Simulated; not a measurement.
# Ni4Tb4Sn4, PBEsol: a self-consistent calculation at fixed positions

Program: an electronic-structure code (development build), plane waves with its own PAW datasets. The cell is a known structure type with other elements put in, at an estimated volume. It was generated, and needn't be a real material.

## Input

Lengths are in Å, energies in eV and positions fractional. Keys for the starting density, mixing and convergence are left out.

```yaml
crystal:
  lattice:
    - [7.404778, 0.0, 0.0]
    - [0.0, 4.519838, 0.0]
    - [0.0, 0.0, 7.442181]
  atoms:
    - { symbol: Ni, position: [0.8139, 0.25, 0.6097] }
    - { symbol: Ni, position: [0.6861, 0.75, 0.1097] }
    - { symbol: Ni, position: [0.3139, 0.25, 0.8903] }
    - { symbol: Ni, position: [0.1861, 0.75, 0.3903] }
    - { symbol: Tb, position: [0.0115, 0.25, 0.1922] }
    - { symbol: Tb, position: [0.4885, 0.75, 0.6922] }
    - { symbol: Tb, position: [0.5115, 0.25, 0.3078] }
    - { symbol: Tb, position: [0.9885, 0.75, 0.8078] }
    - { symbol: Sn, position: [0.1959, 0.25, 0.5691] }
    - { symbol: Sn, position: [0.3041, 0.75, 0.0691] }
    - { symbol: Sn, position: [0.6959, 0.25, 0.9309] }
    - { symbol: Sn, position: [0.8041, 0.75, 0.4309] }
kpoints:
  mp_grid: { grid: [3, 4, 3], shift: [0.5, 0.5, 0.5] }
magnetization:
  spin_polarized: false
scf:
  occupations: { method: fermi_dirac }
  lower_state_search: "off"
hamiltonian:
  pseudopotentials: { kind: paw }
  xc: pbesol
basis:
  ecutwfc: 420
```

## Result

- Free energy: -86355.4171 eV per cell, -7196.2848 eV per atom (its zero depends on the PAW datasets)
- Energy extrapolated to zero smearing: -86353.7305 eV per cell
- Valence electrons: 204
- k-points at the start of the run: 8
- Spin: not polarised

Electrons near each atom are the smooth valence density's integral over a sphere (radii in Å: Ni 1.38, Tb 1.40, Sn 1.40). The spheres may overlap, only waves up to 11 Å⁻¹ are summed, and the values aren't ionic charges.

| Atom | Electrons |
|---|---|
| Ni 1 | 17.61 |
| Ni 2 | 17.61 |
| Ni 3 | 17.61 |
| Ni 4 | 17.61 |
| Tb 5 | 16.88 |
| Tb 6 | 16.88 |
| Tb 7 | 16.88 |
| Tb 8 | 16.88 |
| Sn 9 | 12.50 |
| Sn 10 | 12.50 |
| Sn 11 | 12.50 |
| Sn 12 | 12.50 |

Long-wave Fourier components of the smooth valence density, as its integral over the cell times exp(-iG·r), in electrons:

| h k l | d, Å | Re | Im |
|---|---|---|---|
| 1 0 1 | 5.249 | -11.3 | 0.00 |
| 1 0 -1 | 5.249 | -11.3 | 0.00 |
| 0 1 1 | 3.863 | 3.75 | 0.00 |
| 0 1 -1 | 3.863 | -3.75 | 0.00 |
| 0 0 2 | 3.721 | -4.05 | 0.00 |
| 2 0 0 | 3.702 | -18.4 | 0.00 |
| 1 1 1 | 3.425 | -11.3 | 0.00 |
| 1 1 -1 | 3.425 | -11.3 | 0.00 |
| 1 -1 1 | 3.425 | 11.3 | 0.00 |
| 1 -1 -1 | 3.425 | 11.3 | 0.00 |
| 1 0 2 | 3.325 | 23.8 | 0.00 |
| 1 0 -2 | 3.325 | -23.8 | 0.00 |
| 2 0 1 | 3.315 | -23.5 | 0.00 |
| 2 0 -1 | 3.315 | 23.5 | 0.00 |

This state isn't known to be the ground state.
